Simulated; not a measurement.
# CH4, r2SCAN: a self-consistent calculation at fixed positions

Program: an electronic-structure code (development build), plane waves with its own PAW datasets. The system is an isolated atom, molecule or cluster in a periodic box.

## Input

Lengths are in Å, energies in eV and positions fractional. Keys for the starting density, mixing and convergence are left out.

```yaml
crystal:
  lattice:
    - [12.884907, 0.0, 0.0]
    - [0.0, 12.907615, 0.0]
    - [0.0, 0.0, 12.65029]
  atoms:
    - { symbol: C, position: [0.495702828, 0.50621452, 0.505353574] }
    - { symbol: H, position: [0.473723229, 0.56790824, 0.559118881] }
    - { symbol: H, position: [0.432853256, 0.511163875, 0.440881119] }
    - { symbol: H, position: [0.47798928, 0.43209176, 0.546808583] }
    - { symbol: H, position: [0.567146744, 0.526286932, 0.480739025] }
kpoints:
  mp_grid: { grid: [1, 1, 1], shift: [0.0, 0.0, 0.0] }
magnetization:
  spin_polarized: false
scf:
  occupations: { method: fermi_dirac }
  lower_state_search: "off"
hamiltonian:
  pseudopotentials: { kind: paw }
  xc: r2scan
basis:
  ecutwfc: 500
```

## Result

- Free energy: -316.3470 eV per cell, -63.2694 eV per atom (its zero depends on the PAW datasets)
- Energy extrapolated to zero smearing: -316.3470 eV per cell
- Valence electrons: 8
- k-points at the start of the run: 1
- Spin: not polarised

Electrons near each atom are the smooth valence density's integral over a sphere (radii in Å: C 1.06, H 0.66). The spheres may overlap, only waves up to 11 Å⁻¹ are summed, and the values aren't ionic charges.

| Atom | Electrons |
|---|---|
| C 1 | 4.62 |
| H 2 | 0.89 |
| H 3 | 0.81 |
| H 4 | 0.84 |
| H 5 | 0.98 |

Long-wave Fourier components of the smooth valence density, as its integral over the cell times exp(-iG·r), in electrons:

| h k l | d, Å | Re | Im |
|---|---|---|---|
| 0 1 0 | 12.908 | -7.61 | 0.37 |
| 1 0 0 | 12.885 | -7.61 | -0.40 |
| 0 0 1 | 12.650 | -7.60 | 0.29 |
| 1 1 0 | 9.119 | 7.23 | 0.02 |
| 1 -1 0 | 9.119 | 7.24 | 0.71 |
| 0 1 1 | 9.035 | 7.24 | -0.58 |
| 0 1 -1 | 9.035 | 7.23 | -0.11 |
| 1 0 1 | 9.027 | 7.23 | 0.04 |
| 1 0 -1 | 9.027 | 7.23 | 0.66 |
| 1 1 1 | 7.397 | -6.86 | 0.26 |
| 1 1 -1 | 7.397 | -6.87 | -0.26 |
| 1 -1 1 | 7.397 | -6.88 | -0.39 |
| 1 -1 -1 | 7.397 | -6.90 | -0.90 |
| 0 2 0 | 6.454 | 6.54 | -0.68 |

This state isn't known to be the ground state.
